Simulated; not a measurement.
# Li8Pb4Si4S16, r2SCAN: a self-consistent calculation at fixed positions

Program: an electronic-structure code (development build), plane waves with its own PAW datasets. The cell is a slab in vacuum. It was generated, and needn't be a real material.

## Input

Lengths are in Å, energies in eV and positions fractional. Keys for the starting density, mixing and convergence are left out.

```yaml
crystal:
  lattice:
    - [5.96795, 0.0, 0.0]
    - [-2.513159, -5.419696, 0.0]
    - [0.0, 0.0, 35.95920188]
  atoms:
    - { symbol: Li, position: [0.890681, 0.104195, 0.27093779] }
    - { symbol: Li, position: [0.270171, 0.684787, 0.40585847] }
    - { symbol: Li, position: [0.683353, 0.31023, 0.54464173] }
    - { symbol: Li, position: [0.119313, 0.903962, 0.67906904] }
    - { symbol: Li, position: [0.602941, 0.410651, 0.33600349] }
    - { symbol: Li, position: [0.957175, 0.006997, 0.47985426] }
    - { symbol: Li, position: [0.397274, 0.572974, 0.6089822] }
    - { symbol: Li, position: [0.792889, 0.181713, 0.74950481] }
    - { symbol: Pb, position: [0.560283, 0.457092, 0.236379] }
    - { symbol: Pb, position: [0.921254, 0.071644, 0.37176264] }
    - { symbol: Pb, position: [0.339093, 0.630487, 0.51201158] }
    - { symbol: Pb, position: [0.737604, 0.230869, 0.64482193] }
    - { symbol: Si, position: [0.214638, 0.786203, 0.30532097] }
    - { symbol: Si, position: [0.653542, 0.349834, 0.44221437] }
    - { symbol: Si, position: [0.05557, 0.925328, 0.57975471] }
    - { symbol: Si, position: [0.459026, 0.536973, 0.71817992] }
    - { symbol: S, position: [0.413262, 0.968349, 0.35032722] }
    - { symbol: S, position: [0.833557, 0.563236, 0.49570448] }
    - { symbol: S, position: [0.233671, 0.161905, 0.62859922] }
    - { symbol: S, position: [0.643227, 0.733331, 0.76362101] }
    - { symbol: S, position: [0.436824, 0.946682, 0.25913793] }
    - { symbol: S, position: [0.863881, 0.523182, 0.39795616] }
    - { symbol: S, position: [0.281352, 0.138516, 0.52889338] }
    - { symbol: S, position: [0.649188, 0.741909, 0.66991469] }
    - { symbol: S, position: [0.859727, 0.714772, 0.29826477] }
    - { symbol: S, position: [0.279234, 0.356002, 0.43494228] }
    - { symbol: S, position: [0.696552, 0.927553, 0.57568003] }
    - { symbol: S, position: [0.100496, 0.511841, 0.70844325] }
    - { symbol: S, position: [0.209171, 0.407502, 0.3092132] }
    - { symbol: S, position: [0.620878, 0.986133, 0.44288031] }
    - { symbol: S, position: [0.036056, 0.585393, 0.58468462] }
    - { symbol: S, position: [0.444876, 0.156177, 0.72254044] }
kpoints:
  mp_grid: { grid: [4, 4, 1], shift: [0.0, 0.0, 0.0] }
magnetization:
  spin_polarized: false
scf:
  occupations: { method: fermi_dirac }
  lower_state_search: "off"
hamiltonian:
  pseudopotentials: { kind: paw }
  xc: r2scan
efield:
  axis: 3
  dipole_correction: true
basis:
  ecutwfc: 500
```

## Result

- Free energy: -66402.2509 eV per cell, -2075.0703 eV per atom (its zero depends on the PAW datasets)
- Energy extrapolated to zero smearing: -66402.1102 eV per cell
- Valence electrons: 192
- k-points at the start of the run: 10
- Spin: not polarised

Electrons near each atom are the smooth valence density's integral over a sphere (radii in Å: Li 1.40, Pb 1.40, Si 1.40, S 1.32). The spheres may overlap, only waves up to 11 Å⁻¹ are summed, and the values aren't ionic charges.

| Atom | Electrons |
|---|---|
| Li 1 | 2.66 |
| Li 2 | 3.10 |
| Li 3 | 3.06 |
| Li 4 | 2.83 |
| Li 5 | 2.84 |
| Li 6 | 2.74 |
| Li 7 | 2.91 |
| Li 8 | 2.73 |
| Pb 9 | 11.81 |
| Pb 10 | 11.79 |
| Pb 11 | 11.79 |
| Pb 12 | 11.80 |
| Si 13 | 4.35 |
| Si 14 | 3.94 |
| Si 15 | 3.96 |
| Si 16 | 4.07 |
| S 17 | 5.54 |
| S 18 | 5.38 |
| S 19 | 5.43 |
| S 20 | 5.35 |
| S 21 | 5.44 |
| S 22 | 5.57 |
| S 23 | 5.40 |
| S 24 | 5.42 |
| S 25 | 5.60 |
| S 26 | 5.38 |
| S 27 | 5.45 |
| S 28 | 5.40 |
| S 29 | 5.38 |
| S 30 | 5.49 |
| S 31 | 5.58 |
| S 32 | 5.34 |

Long-wave Fourier components of the smooth valence density, as its integral over the cell times exp(-iG·r), in electrons:

| h k l | d, Å | Re | Im |
|---|---|---|---|
| 0 0 1 | 35.959 | -109 | -6.60 |
| 0 0 2 | 17.980 | -16.3 | -2.64 |
| 0 0 3 | 11.986 | 30.8 | 8.11 |
| 0 0 4 | 8.990 | 12.7 | 1.58 |
| 0 0 5 | 7.192 | -11.0 | -4.45 |
| 0 0 6 | 5.993 | -6.73 | -7.10 |
| 0 1 0 | 5.420 | -7.14 | -4.50 |
| 1 0 0 | 5.414 | -13.8 | 9.67 |
| 0 1 1 | 5.359 | 1.53 | 4.65 |
| 0 1 -1 | 5.359 | -0.65 | -0.03 |
| 1 0 1 | 5.354 | -4.78 | 0.03 |
| 1 0 -1 | 5.354 | 0.88 | -0.35 |
| 0 1 2 | 5.189 | -2.22 | 9.56 |
| 0 1 -2 | 5.189 | 4.62 | -1.28 |

This state isn't known to be the ground state.
